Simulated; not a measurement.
# Sb8Ni8Mn7, a composed functional: a self-consistent calculation at fixed positions

Program: an electronic-structure code (development build), plane waves with its own PAW datasets. The cell is a crystal's, with a point defect. It was generated, and needn't be a real material.

## Input

Lengths are in Å, energies in eV and positions fractional. Keys for the starting density, mixing and convergence are left out.

```yaml
crystal:
  lattice:
    - [-0.030042, 6.030875, 6.038854]
    - [6.013265, -0.030207, 6.039019]
    - [6.0695, 0.026357, -6.095253]
  atoms:
    - { symbol: Sb, position: [0.00187, 0.999791, 0.996544] }
    - { symbol: Sb, position: [0.004879, 0.501219, 0.993161] }
    - { symbol: Sb, position: [0.492305, 0.99862, 0.002857] }
    - { symbol: Sb, position: [0.99274, 0.999153, 0.491158] }
    - { symbol: Sb, position: [0.511741, 0.492989, 0.009173] }
    - { symbol: Sb, position: [0.999429, 0.493171, 0.495354] }
    - { symbol: Sb, position: [0.499946, 0.998775, 0.504633] }
    - { symbol: Sb, position: [0.500949, 0.500199, 0.497419] }
    - { symbol: Ni, position: [0.51261, 0.241233, 0.26183] }
    - { symbol: Ni, position: [0.49532, 0.751482, 0.246298] }
    - { symbol: Ni, position: [0.000672, 0.251012, 0.256018] }
    - { symbol: Ni, position: [0.507161, 0.239501, 0.752087] }
    - { symbol: Ni, position: [0.994645, 0.756168, 0.24028] }
    - { symbol: Ni, position: [0.50707, 0.745247, 0.747592] }
    - { symbol: Ni, position: [0.997694, 0.254443, 0.753464] }
    - { symbol: Ni, position: [0.993713, 0.751358, 0.757662] }
    - { symbol: Mn, position: [0.244385, 0.125148, 0.118365] }
    - { symbol: Mn, position: [0.248432, 0.632054, 0.120464] }
    - { symbol: Mn, position: [0.74442, 0.127107, 0.121618] }
    - { symbol: Mn, position: [0.260747, 0.123677, 0.627455] }
    - { symbol: Mn, position: [0.752266, 0.627963, 0.118967] }
    - { symbol: Mn, position: [0.25505, 0.616304, 0.618658] }
    - { symbol: Mn, position: [0.738087, 0.12565, 0.618701] }
kpoints:
  mp_grid: { grid: [3, 3, 3], shift: [0.5, 0.5, 0.5] }
magnetization:
  spin_polarized: false
scf:
  occupations: { method: gaussian, width: 0.0136 }
  lower_state_search: "off"
hamiltonian:
  pseudopotentials: { kind: paw }
  xc: { exchange: r2scan, correlation: pbe }
basis:
  ecutwfc: 500
```

## Result

- Free energy: -126055.2572 eV per cell, -5480.6634 eV per atom (its zero depends on the PAW datasets)
- Energy extrapolated to zero smearing: -126055.2543 eV per cell
- Valence electrons: 369
- k-points at the start of the run: 14
- Spin: not polarised

Electrons near each atom are the smooth valence density's integral over a sphere (radii in Å: Sb 1.40, Ni 1.38, Mn 1.40). The spheres may overlap, only waves up to 11 Å⁻¹ are summed, and the values aren't ionic charges.

| Atom | Electrons |
|---|---|
| Sb 1 | 13.19 |
| Sb 2 | 13.10 |
| Sb 3 | 13.21 |
| Sb 4 | 13.14 |
| Sb 5 | 13.18 |
| Sb 6 | 13.11 |
| Sb 7 | 13.13 |
| Sb 8 | 13.11 |
| Ni 9 | 17.36 |
| Ni 10 | 17.30 |
| Ni 11 | 17.34 |
| Ni 12 | 17.38 |
| Ni 13 | 17.34 |
| Ni 14 | 17.25 |
| Ni 15 | 17.26 |
| Ni 16 | 17.25 |
| Mn 17 | 14.65 |
| Mn 18 | 14.65 |
| Mn 19 | 14.65 |
| Mn 20 | 14.63 |
| Mn 21 | 14.61 |
| Mn 22 | 14.51 |
| Mn 23 | 14.66 |

Long-wave Fourier components of the smooth valence density, as its integral over the cell times exp(-iG·r), in electrons:

| h k l | d, Å | Re | Im |
|---|---|---|---|
| 0 0 1 | 7.035 | 11.2 | -10.2 |
| 0 1 0 | 6.994 | 11.8 | -10.6 |
| 1 0 -1 | 6.994 | -4.55 | 9.98 |
| 1 1 0 | 6.948 | 7.77 | 10.2 |
| 1 1 -1 | 6.067 | 0.63 | -9.59 |
| 1 0 0 | 6.059 | -1.94 | -9.40 |
| 0 1 1 | 6.041 | 1.53 | 16.1 |
| 0 1 -1 | 4.307 | -12.3 | 4.96 |
| 1 0 -2 | 4.301 | 12.4 | -10.1 |
| 1 -1 -1 | 4.279 | 12.3 | -4.55 |
| 1 1 1 | 4.277 | -12.3 | -6.64 |
| 2 1 -1 | 4.267 | 12.0 | 0.23 |
| 1 2 0 | 4.261 | -12.4 | 4.03 |
| 1 1 -2 | 3.675 | -6.05 | 7.56 |

This state isn't known to be the ground state.
